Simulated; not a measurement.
# Sm2Se2, PBE with spin-orbit coupling: a self-consistent calculation at fixed positions

Program: an electronic-structure code (development build), plane waves with its own PAW datasets. The cell is a known structure type with other elements put in, at an estimated volume. It was generated, and needn't be a real material.

## Input

Lengths are in Å, energies in eV and positions fractional. Keys for the starting density, mixing and convergence are left out.

```yaml
crystal:
  lattice:
    - [2.870853, 2.870853, 5.741706]
    - [-2.870853, 2.870853, 0.0]
    - [2.870853, 2.870853, 0.0]
  atoms:
    - { symbol: Sm, position: [0.0, 0.5, 0.5], spin: 5, spin_axis: [0.40825, 0.40825, 0.8165] }
    - { symbol: Sm, position: [0.5, 0.0, 0.5], spin: 5, spin_axis: [0.40825, 0.40825, 0.8165] }
    - { symbol: Se, position: [0.0, 0.0, 0.0] }
    - { symbol: Se, position: [0.5, 0.5, 0.0] }
kpoints:
  mp_grid: { grid: [3, 5, 5], shift: [0.5, 0.5, 0.0] }
magnetization:
  noncollinear: true
  spin_orbit: true
scf:
  occupations: { method: fermi_dirac }
hamiltonian:
  pseudopotentials: { kind: paw_fr }
  xc: pbe
basis:
  ecutwfc: 420
```

## Result

- Free energy: -27452.4588 eV per cell, -6863.1147 eV per atom (its zero depends on the PAW datasets)
- Energy extrapolated to zero smearing: -27452.2361 eV per cell
- Valence electrons: 64
- k-points at the start of the run: 24
- Spin: spinor wavefunctions
- Total spin moment of the cell: about (0.3, 0.3, 11.6) μB

Electrons near each atom are the smooth valence density's integral over a sphere (radii in Å: Sm 1.40, Se 1.40). The spheres may overlap, only waves up to 11 Å⁻¹ are summed, and the values aren't ionic charges. The spin moments are the program's own, under a smooth weight round each atom that overlaps its neighbours', so an atom can show some of a neighbour's spin and they needn't add up to the total.

| Atom | Electrons | Spin moment (x, y, z), μB |
|---|---|---|
| Sm 1 | 13.83 | 0.13, 0.13, 5.24 |
| Sm 2 | 13.83 | 0.13, 0.13, 5.24 |
| Se 3 | 15.29 | 0.00, 0.00, -0.02 |
| Se 4 | 15.29 | 0.00, 0.00, -0.02 |

Long-wave Fourier components of the smooth valence density, as its integral over the cell times exp(-iG·r), in electrons:

| h k l | d, Å | Re | Im |
|---|---|---|---|
| 1 -1 0 | 3.315 | 4.11 | 0.00 |
| 2 0 1 | 3.315 | 4.11 | 0.00 |
| 0 0 1 | 3.315 | 4.10 | 0.00 |
| 1 1 0 | 3.315 | 4.11 | 0.00 |
| 1 -1 1 | 2.871 | 38.0 | 0.00 |
| 2 0 0 | 2.871 | 38.0 | 0.00 |
| 1 1 1 | 2.871 | 38.0 | 0.00 |
| 3 -1 1 | 2.030 | 26.4 | 0.00 |
| 0 2 0 | 2.030 | 26.4 | 0.00 |
| 1 -1 -1 | 2.030 | 26.4 | 0.00 |
| 3 1 1 | 2.030 | 26.4 | 0.00 |
| 1 1 -1 | 2.030 | 26.4 | 0.00 |
| 2 0 2 | 2.030 | 26.4 | 0.00 |
| 0 2 1 | 1.731 | 5.44 | 0.00 |

This state isn't known to be the ground state. An open f shell has many self-consistent states, and a run often ends in a higher one.
